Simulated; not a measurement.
# EuBi2F6, PBE: a self-consistent calculation at fixed positions

Program: an electronic-structure code (development build), plane waves with its own PAW datasets. The cell is disordered. It was generated, and needn't be a real material.

## Input

Lengths are in Å, energies in eV and positions fractional. Keys for the starting density, mixing and convergence are left out.

```yaml
crystal:
  lattice:
    - [5.33641, 1.409352, -0.816568]
    - [-0.33389, 6.107591, -0.393253]
    - [-0.257152, 0.474845, 4.885433]
  atoms:
    - { symbol: Eu, position: [0.203985, 0.905, 0.347415] }
    - { symbol: Bi, position: [0.408375, 0.491516, 0.905822] }
    - { symbol: Bi, position: [0.851358, 0.51042, 0.573309] }
    - { symbol: F, position: [0.699472, 0.860704, 0.23872] }
    - { symbol: F, position: [0.866885, 0.50153, 0.076729] }
    - { symbol: F, position: [0.287706, 0.11933, 0.852789] }
    - { symbol: F, position: [0.672222, 0.161287, 0.62772] }
    - { symbol: F, position: [0.723705, 0.122327, 0.026805] }
    - { symbol: F, position: [0.559209, 0.85584, 0.861345] }
kpoints:
  mp_grid: { grid: [4, 3, 4], shift: [0.0, 0.5, 0.0] }
magnetization:
  spin_polarized: false
scf:
  occupations: { method: fermi_dirac }
  lower_state_search: "off"
hamiltonian:
  pseudopotentials: { kind: paw }
  xc: pbe
basis:
  ecutwfc: 420
```

## Result

- Free energy: -38398.0516 eV per cell, -4266.4502 eV per atom (its zero depends on the PAW datasets)
- Energy extrapolated to zero smearing: -38397.5508 eV per cell
- Valence electrons: 89
- k-points at the start of the run: 26
- Spin: not polarised

Electrons near each atom are the smooth valence density's integral over a sphere (radii in Å: Eu 1.40, Bi 1.40, F 0.96). The spheres may overlap, only waves up to 11 Å⁻¹ are summed, and the values aren't ionic charges.

| Atom | Electrons |
|---|---|
| Eu 1 | 14.50 |
| Bi 2 | 12.58 |
| Bi 3 | 12.53 |
| F 4 | 6.61 |
| F 5 | 6.65 |
| F 6 | 6.62 |
| F 7 | 6.58 |
| F 8 | 6.59 |
| F 9 | 6.61 |

Long-wave Fourier components of the smooth valence density, as its integral over the cell times exp(-iG·r), in electrons:

| h k l | d, Å | Re | Im |
|---|---|---|---|
| 0 1 0 | 5.978 | 2.02 | 3.64 |
| 1 0 0 | 5.364 | -8.61 | 9.50 |
| 0 0 1 | 4.830 | 7.76 | 4.91 |
| 1 1 0 | 4.512 | -2.59 | -8.03 |
| 1 0 -1 | 3.968 | -12.5 | 11.4 |
| 0 1 1 | 3.900 | 9.90 | -15.2 |
| 0 1 -1 | 3.628 | -14.9 | 5.73 |
| 1 -1 0 | 3.619 | -10.7 | -8.42 |
| 1 1 -1 | 3.471 | 0.74 | 12.3 |
| 1 0 1 | 3.302 | -13.0 | -11.3 |
| 1 -1 -1 | 3.162 | 13.0 | 14.3 |
| 1 1 1 | 3.147 | -5.61 | 2.93 |
| 0 2 0 | 2.989 | 20.4 | 3.31 |
| 1 2 0 | 2.893 | 12.3 | -2.18 |

This state isn't known to be the ground state.
